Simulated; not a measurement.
# MnKCs2F6, PBE with spin-orbit coupling: a self-consistent calculation at fixed positions

Program: an electronic-structure code (development build), plane waves with its own PAW datasets. The cell matches entry 1522258 of the Crystallography Open Database, at 1.009 times its volume per atom.

## Input

Lengths are in Å, energies in eV and positions fractional. Keys for the starting density, mixing and convergence are left out.

```yaml
crystal:
  lattice:
    - [0.0, 4.546774, 4.546774]
    - [4.546774, 0.0, 4.546774]
    - [4.546774, 4.546774, 0.0]
  atoms:
    - { symbol: Mn, position: [0.0, 0.0, 0.0] }
    - { symbol: K, position: [0.5, 0.5, 0.5] }
    - { symbol: Cs, position: [0.25, 0.25, 0.25] }
    - { symbol: Cs, position: [0.75, 0.75, 0.75] }
    - { symbol: F, position: [0.213, 0.213, 0.787] }
    - { symbol: F, position: [0.787, 0.787, 0.213] }
    - { symbol: F, position: [0.787, 0.213, 0.213] }
    - { symbol: F, position: [0.213, 0.787, 0.787] }
    - { symbol: F, position: [0.213, 0.787, 0.213] }
    - { symbol: F, position: [0.787, 0.213, 0.787] }
kpoints:
  mp_grid: { grid: [4, 4, 4], shift: [0.0, 0.0, 0.0] }
magnetization:
  noncollinear: true
  spin_orbit: true
scf:
  occupations: { method: fermi_dirac }
hamiltonian:
  pseudopotentials: { kind: paw_fr }
  xc: pbe
basis:
  ecutwfc: 420
```

## Result

- Free energy: -21646.1002 eV per cell, -2164.6100 eV per atom (its zero depends on the PAW datasets)
- Energy extrapolated to zero smearing: -21645.9142 eV per cell
- Valence electrons: 84
- k-points at the start of the run: 8
- Spin: spinor wavefunctions, with every site's spin moment under 0.01 μB

Electrons near each atom are the smooth valence density's integral over a sphere (radii in Å: Mn 1.40, K 1.40, Cs 1.40, F 0.96). The spheres may overlap, only waves up to 11 Å⁻¹ are summed, and the values aren't ionic charges.

| Atom | Electrons |
|---|---|
| Mn 1 | 15.22 |
| K 2 | 7.88 |
| Cs 3 | 6.69 |
| Cs 4 | 6.69 |
| F 5 | 6.69 |
| F 6 | 6.69 |
| F 7 | 6.69 |
| F 8 | 6.69 |
| F 9 | 6.69 |
| F 10 | 6.69 |

Long-wave Fourier components of the smooth valence density, as its integral over the cell times exp(-iG·r), in electrons:

| h k l | d, Å | Re | Im |
|---|---|---|---|
| 0 0 1 | 5.250 | 14.8 | 0.00 |
| 0 1 0 | 5.250 | 14.8 | 0.00 |
| 1 0 0 | 5.250 | 14.8 | 0.00 |
| 1 1 1 | 5.250 | 14.8 | 0.00 |
| 0 1 1 | 4.547 | 22.4 | 0.00 |
| 1 0 1 | 4.547 | 22.4 | 0.00 |
| 1 1 0 | 4.547 | 22.4 | 0.00 |
| 1 2 1 | 3.215 | 13.8 | 0.00 |
| 2 1 1 | 3.215 | 13.8 | 0.00 |
| 0 1 -1 | 3.215 | 13.8 | 0.00 |
| 1 0 -1 | 3.215 | 13.8 | 0.00 |
| 1 1 2 | 3.215 | 13.8 | 0.00 |
| 1 -1 0 | 3.215 | 13.8 | 0.00 |
| 0 1 2 | 2.742 | 3.10 | 0.00 |

A later search on this cell and these settings reached a state 141 meV per atom lower, so the state above isn't the ground state.
